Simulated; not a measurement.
# Ag2Be4, r2SCAN: a self-consistent calculation at fixed positions

Program: an electronic-structure code (development build), plane waves with its own PAW datasets. The cell is strained, with displaced atoms. It was generated, and needn't be a real material.

## Input

Lengths are in Å, energies in eV and positions fractional. Keys for the starting density, mixing and convergence are left out.

```yaml
crystal:
  lattice:
    - [-0.007841, 3.341131, 3.094324]
    - [3.122581, 0.160227, 2.926255]
    - [3.146789, 3.19727, 0.136019]
  atoms:
    - { symbol: Ag, position: [0.009618, 0.989439, 0.007707] }
    - { symbol: Ag, position: [0.24355, 0.249248, 0.251846] }
    - { symbol: Be, position: [0.616934, 0.622452, 0.64172] }
    - { symbol: Be, position: [0.11182, 0.609739, 0.632571] }
    - { symbol: Be, position: [0.622971, 0.625171, 0.132553] }
    - { symbol: Be, position: [0.640049, 0.115201, 0.613012] }
kpoints:
  mp_grid: { grid: [5, 5, 5], shift: [0.5, 0.5, 0.5] }
magnetization:
  spin_polarized: false
scf:
  occupations: { method: fermi_dirac }
  lower_state_search: "off"
hamiltonian:
  pseudopotentials: { kind: paw }
  xc: r2scan
basis:
  ecutwfc: 500
```

## Result

- Free energy: -15580.2847 eV per cell, -2596.7141 eV per atom (its zero depends on the PAW datasets)
- Energy extrapolated to zero smearing: -15580.2739 eV per cell
- Valence electrons: 46
- k-points at the start of the run: 63
- Spin: not polarised

Electrons near each atom are the smooth valence density's integral over a sphere (radii in Å: Ag 1.40, Be 1.31). The spheres may overlap, only waves up to 11 Å⁻¹ are summed, and the values aren't ionic charges.

| Atom | Electrons |
|---|---|
| Ag 1 | 18.57 |
| Ag 2 | 18.55 |
| Be 3 | 2.37 |
| Be 4 | 2.40 |
| Be 5 | 2.39 |
| Be 6 | 2.42 |

Long-wave Fourier components of the smooth valence density, as its integral over the cell times exp(-iG·r), in electrons:

| h k l | d, Å | Re | Im |
|---|---|---|---|
| 1 0 0 | 3.686 | 13.6 | -13.7 |
| 1 1 1 | 3.671 | 12.6 | 12.2 |
| 0 0 1 | 3.457 | 12.5 | -13.3 |
| 0 1 0 | 3.421 | 12.6 | -11.7 |
| 1 0 1 | 3.177 | -0.14 | -1.81 |
| 0 1 1 | 3.138 | -0.11 | 0.34 |
| 1 1 0 | 2.932 | -0.04 | -0.49 |
| 2 1 1 | 2.269 | 19.5 | -0.34 |
| 1 1 2 | 2.239 | 19.2 | -0.57 |
| 1 -1 0 | 2.226 | 19.0 | -0.83 |
| 1 0 -1 | 2.154 | 18.4 | 0.33 |
| 1 2 1 | 2.131 | 18.1 | 0.58 |
| 0 1 -1 | 2.055 | 17.3 | 1.14 |
| 2 1 2 | 1.957 | 8.47 | -9.25 |

This state isn't known to be the ground state.
